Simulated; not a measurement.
# YSn3, r2SCAN: a self-consistent calculation at fixed positions

Program: an electronic-structure code (development build), plane waves with its own PAW datasets. The cell is a known structure type with other elements put in, then strained and with its atoms displaced. It was generated, and needn't be a real material.

## Input

Lengths are in Å, energies in eV and positions fractional. Keys for the starting density, mixing and convergence are left out.

```yaml
crystal:
  lattice:
    - [4.741778, -0.001646, 0.018728]
    - [-0.001646, 4.737599, 0.024993]
    - [0.018728, 0.024993, 4.736831]
  atoms:
    - { symbol: "Y", position: [0.999748, 0.006928, 0.023529] }
    - { symbol: Sn, position: [0.968486, 0.494882, 0.521676] }
    - { symbol: Sn, position: [0.486753, 0.015367, 0.493689] }
    - { symbol: Sn, position: [0.501167, 0.484755, 0.977556] }
kpoints:
  mp_grid: { grid: [4, 4, 4], shift: [0.5, 0.0, 0.5] }
magnetization:
  spin_polarized: false
scf:
  occupations: { method: fermi_dirac }
  lower_state_search: "off"
hamiltonian:
  pseudopotentials: { kind: paw }
  xc: r2scan
basis:
  ecutwfc: 500
```

## Result

- Free energy: -21977.2456 eV per cell, -5494.3114 eV per atom (its zero depends on the PAW datasets)
- Energy extrapolated to zero smearing: -21977.2161 eV per cell
- Valence electrons: 53
- k-points at the start of the run: 32
- Spin: not polarised

Electrons near each atom are the smooth valence density's integral over a sphere (radii in Å: Y 1.40, Sn 1.40). The spheres may overlap, only waves up to 11 Å⁻¹ are summed, and the values aren't ionic charges.

| Atom | Electrons |
|---|---|
| Y 1 | 8.79 |
| Sn 2 | 12.23 |
| Sn 3 | 12.22 |
| Sn 4 | 12.23 |

Long-wave Fourier components of the smooth valence density, as its integral over the cell times exp(-iG·r), in electrons:

| h k l | d, Å | Re | Im |
|---|---|---|---|
| 1 0 0 | 4.742 | -3.40 | 1.32 |
| 0 1 0 | 4.737 | -3.23 | -2.79 |
| 0 0 1 | 4.737 | -3.31 | 1.42 |
| 0 1 1 | 3.367 | -3.04 | -3.66 |
| 1 0 1 | 3.364 | -3.19 | -1.51 |
| 1 -1 0 | 3.353 | -2.93 | -3.71 |
| 1 1 0 | 3.350 | -2.95 | -1.39 |
| 1 0 -1 | 3.338 | -2.65 | -0.35 |
| 0 1 -1 | 3.332 | -3.22 | 3.68 |
| 1 1 1 | 2.752 | 26.9 | 1.72 |
| 1 -1 -1 | 2.739 | 26.4 | 2.36 |
| 1 -1 1 | 2.734 | 26.8 | 1.66 |
| 1 1 -1 | 2.718 | 26.3 | 2.35 |
| 2 0 0 | 2.371 | 22.4 | 3.47 |

This state isn't known to be the ground state.
